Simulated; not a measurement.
# CuLa, a composed functional: a self-consistent calculation at fixed positions

Program: an electronic-structure code (development build), plane waves with its own PAW datasets. The cell is a known structure type with other elements put in, at an estimated volume. It was generated, and needn't be a real material.

## Input

Lengths are in Å, energies in eV and positions fractional. Keys for the starting density, mixing and convergence are left out.

```yaml
crystal:
  lattice:
    - [0.0, 2.856137, 2.856137]
    - [2.856137, 0.0, 2.856137]
    - [2.856137, 2.856137, 0.0]
  atoms:
    - { symbol: Cu, position: [0.5, 0.5, 0.5] }
    - { symbol: La, position: [0.0, 0.0, 0.0] }
kpoints:
  mp_grid: { grid: [6, 6, 6], shift: [0.0, 0.0, 0.0] }
magnetization:
  spin_polarized: false
scf:
  occupations: { method: fermi_dirac, width: 0.1416 }
  lower_state_search: "off"
hamiltonian:
  pseudopotentials: { kind: paw }
  xc:
    exchange: { pbe: { weight: 1.0, kappa: 0.496, mu: 0.1064 } }
    correlation: lda
basis:
  ecutwfc: 420
```

## Result

- Free energy: -12799.5116 eV per cell, -6399.7558 eV per atom (its zero depends on the PAW datasets)
- Energy extrapolated to zero smearing: -12799.4246 eV per cell
- Valence electrons: 30
- k-points at the start of the run: 16
- Spin: not polarised

Electrons near each atom are the smooth valence density's integral over a sphere (radii in Å: Cu 1.40, La 1.40). The spheres may overlap, only waves up to 11 Å⁻¹ are summed, and the values aren't ionic charges.

| Atom | Electrons |
|---|---|
| Cu 1 | 18.70 |
| La 2 | 8.28 |

Long-wave Fourier components of the smooth valence density, as the integral over the cell of the density times exp(-iG·r), in electrons:

| h k l | d, Å | Re | Im |
|---|---|---|---|
| 0 0 1 | 3.298 | -10.5 | 0.00 |
| 0 1 0 | 3.298 | -10.5 | 0.00 |
| 1 0 0 | 3.298 | -10.5 | 0.00 |
| 1 1 1 | 3.298 | -10.5 | 0.00 |
| 0 1 1 | 2.856 | 17.9 | 0.00 |
| 1 0 1 | 2.856 | 17.9 | 0.00 |
| 1 1 0 | 2.856 | 17.9 | 0.00 |
| 1 2 1 | 2.020 | 12.9 | 0.00 |
| 2 1 1 | 2.020 | 12.9 | 0.00 |
| 0 1 -1 | 2.020 | 12.9 | 0.00 |
| 1 0 -1 | 2.020 | 12.9 | 0.00 |
| 1 1 2 | 2.020 | 12.9 | 0.00 |
| 1 -1 0 | 2.020 | 12.9 | 0.00 |
| 0 1 2 | 1.722 | -9.25 | 0.00 |

This state isn't known to be the ground state.
